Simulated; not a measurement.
# H4O8S2, a composed functional: a self-consistent calculation at fixed positions

Program: an electronic-structure code (development build), plane waves with its own PAW datasets. The cell is strained, with displaced atoms. It was generated, and needn't be a real material.

## Input

Lengths are in Å, energies in eV and positions fractional. Keys for the starting density, mixing and convergence are left out.

```yaml
crystal:
  lattice:
    - [4.105581, 2.401452, -0.00894]
    - [4.127729, -2.439228, 0.009151]
    - [-0.961356, -2.385308, -8.109005]
  atoms:
    - { symbol: H, position: [0.853902, 0.488769, 0.629561] }
    - { symbol: H, position: [0.337549, 0.774455, 0.869459] }
    - { symbol: H, position: [0.168779, 0.46303, 0.374672] }
    - { symbol: H, position: [0.631247, 0.212651, 0.12574] }
    - { symbol: O, position: [0.774092, 0.241864, 0.681672] }
    - { symbol: O, position: [0.556195, 0.939141, 0.812904] }
    - { symbol: O, position: [0.261939, 0.718008, 0.34058] }
    - { symbol: O, position: [0.423492, 0.074433, 0.178721] }
    - { symbol: O, position: [0.892546, 0.688185, 0.632696] }
    - { symbol: O, position: [0.165085, 0.748889, 0.860464] }
    - { symbol: O, position: [0.095376, 0.315406, 0.377427] }
    - { symbol: O, position: [0.868159, 0.249699, 0.131394] }
    - { symbol: S, position: [0.735639, 0.99957, 0.74645] }
    - { symbol: S, position: [0.22823, 0.028249, 0.249173] }
kpoints:
  mp_grid: { grid: [5, 5, 3], shift: [0.0, 0.5, 0.5] }
magnetization:
  spin_polarized: false
scf:
  occupations: { method: fermi_dirac }
  lower_state_search: "off"
hamiltonian:
  pseudopotentials: { kind: paw }
  xc:
    exchange: { pbe: { weight: 1.0, kappa: 1.285, mu: 0.2632 } }
    correlation: pbe
basis:
  ecutwfc: 420
```

## Result

- Free energy: -6459.3164 eV per cell, -461.3797 eV per atom (its zero depends on the PAW datasets)
- Energy extrapolated to zero smearing: -6459.3164 eV per cell
- Valence electrons: 64
- k-points at the start of the run: 38
- Spin: not polarised

Electrons near each atom are the smooth valence density's integral over a sphere (radii in Å: H 0.66, O 0.95, S 1.32). The spheres may overlap, only waves up to 11 Å⁻¹ are summed, and the values aren't ionic charges.

| Atom | Electrons |
|---|---|
| H 1 | 0.87 |
| H 2 | 1.34 |
| H 3 | 1.18 |
| H 4 | 0.60 |
| O 5 | 6.05 |
| O 6 | 6.24 |
| O 7 | 5.76 |
| O 8 | 6.17 |
| O 9 | 5.81 |
| O 10 | 6.00 |
| O 11 | 5.91 |
| O 12 | 5.90 |
| S 13 | 9.99 |
| S 14 | 9.38 |

Long-wave Fourier components of the smooth valence density, as its integral over the cell times exp(-iG·r), in electrons:

| h k l | d, Å | Re | Im |
|---|---|---|---|
| 0 0 1 | 8.118 | -1.40 | 1.00 |
| 0 1 0 | 4.115 | 10.1 | -0.97 |
| 1 1 0 | 4.087 | -1.04 | -1.08 |
| 1 0 -1 | 4.074 | 10.9 | 0.22 |
| 0 0 2 | 4.059 | -20.6 | 0.34 |
| 0 1 1 | 3.984 | -3.15 | 0.60 |
| 1 0 0 | 3.970 | 5.68 | -1.21 |
| 1 1 -1 | 3.839 | 15.8 | -1.10 |
| 1 1 1 | 3.488 | -7.93 | 0.06 |
| 0 1 -1 | 3.421 | 17.7 | -1.89 |
| 1 0 -2 | 3.382 | -15.7 | 0.49 |
| 1 0 1 | 3.211 | -20.5 | -0.56 |
| 0 1 2 | 3.205 | -22.0 | -0.92 |
| 1 1 -2 | 3.068 | 2.32 | -1.97 |

This state isn't known to be the ground state.
